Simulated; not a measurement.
# BrBi2TmIn4, r2SCAN: a self-consistent calculation at fixed positions

Program: an electronic-structure code (development build), plane waves with its own PAW datasets. The cell is a known structure type with other elements put in, at an estimated volume. It was generated, and needn't be a real material.

## Input

Lengths are in Å, energies in eV and positions fractional. Keys for the starting density, mixing and convergence are left out.

```yaml
crystal:
  lattice:
    - [4.40223483, 0.0, 0.0]
    - [0.0, 4.40223483, 0.0]
    - [0.0, 0.0, 10.35786871]
  atoms:
    - { symbol: Br, position: [0.0, 0.0, 0.5] }
    - { symbol: Bi, position: [0.5, 0.5, 0.7257] }
    - { symbol: Bi, position: [0.5, 0.5, 0.2743] }
    - { symbol: Tm, position: [0.0, 0.0, 0.0] }
    - { symbol: In, position: [0.5, 0.0, 0.847] }
    - { symbol: In, position: [0.0, 0.5, 0.847] }
    - { symbol: In, position: [0.5, 0.0, 0.153] }
    - { symbol: In, position: [0.0, 0.5, 0.153] }
kpoints:
  mp_grid: { grid: [4, 4, 2], shift: [0.0, 0.0, 0.0] }
magnetization:
  spin_polarized: false
scf:
  occupations: { method: fermi_dirac }
  lower_state_search: standard
hamiltonian:
  pseudopotentials: { kind: paw }
  xc: r2scan
basis:
  ecutwfc: 500
```

## Result

- Free energy: -62974.8960 eV per cell, -7871.8620 eV per atom (its zero depends on the PAW datasets)
- Energy extrapolated to zero smearing: -62974.7254 eV per cell
- Valence electrons: 112
- k-points at the start of the run: 12
- Spin: not polarised

Electrons near each atom are the smooth valence density's integral over a sphere (radii in Å: Br 1.40, Bi 1.40, Tm 1.40, In 1.40). The spheres may overlap, only waves up to 11 Å⁻¹ are summed, and the values aren't ionic charges.

| Atom | Electrons |
|---|---|
| Br 1 | 6.01 |
| Bi 2 | 13.25 |
| Bi 3 | 13.25 |
| Tm 4 | 21.53 |
| In 5 | 11.98 |
| In 6 | 11.98 |
| In 7 | 11.98 |
| In 8 | 11.98 |

Long-wave Fourier components of the smooth valence density, as its integral over the cell times exp(-iG·r), in electrons:

| h k l | d, Å | Re | Im |
|---|---|---|---|
| 0 0 1 | 10.358 | 39.3 | 0.00 |
| 0 0 2 | 5.179 | -11.4 | 0.00 |
| 0 1 0 | 4.402 | 2.17 | 0.00 |
| 1 0 0 | 4.402 | 2.17 | 0.00 |
| 0 1 1 | 4.051 | 17.0 | 0.00 |
| 0 1 -1 | 4.051 | 17.0 | 0.00 |
| 1 0 1 | 4.051 | 17.0 | 0.00 |
| 1 0 -1 | 4.051 | 17.0 | 0.00 |
| 0 0 3 | 3.453 | -11.5 | 0.00 |
| 0 1 2 | 3.354 | 37.1 | 0.00 |
| 0 1 -2 | 3.354 | 37.1 | 0.00 |
| 1 0 2 | 3.354 | 37.1 | 0.00 |
| 1 0 -2 | 3.354 | 37.1 | 0.00 |
| 1 1 0 | 3.113 | 4.47 | 0.00 |

This state isn't known to be the ground state.
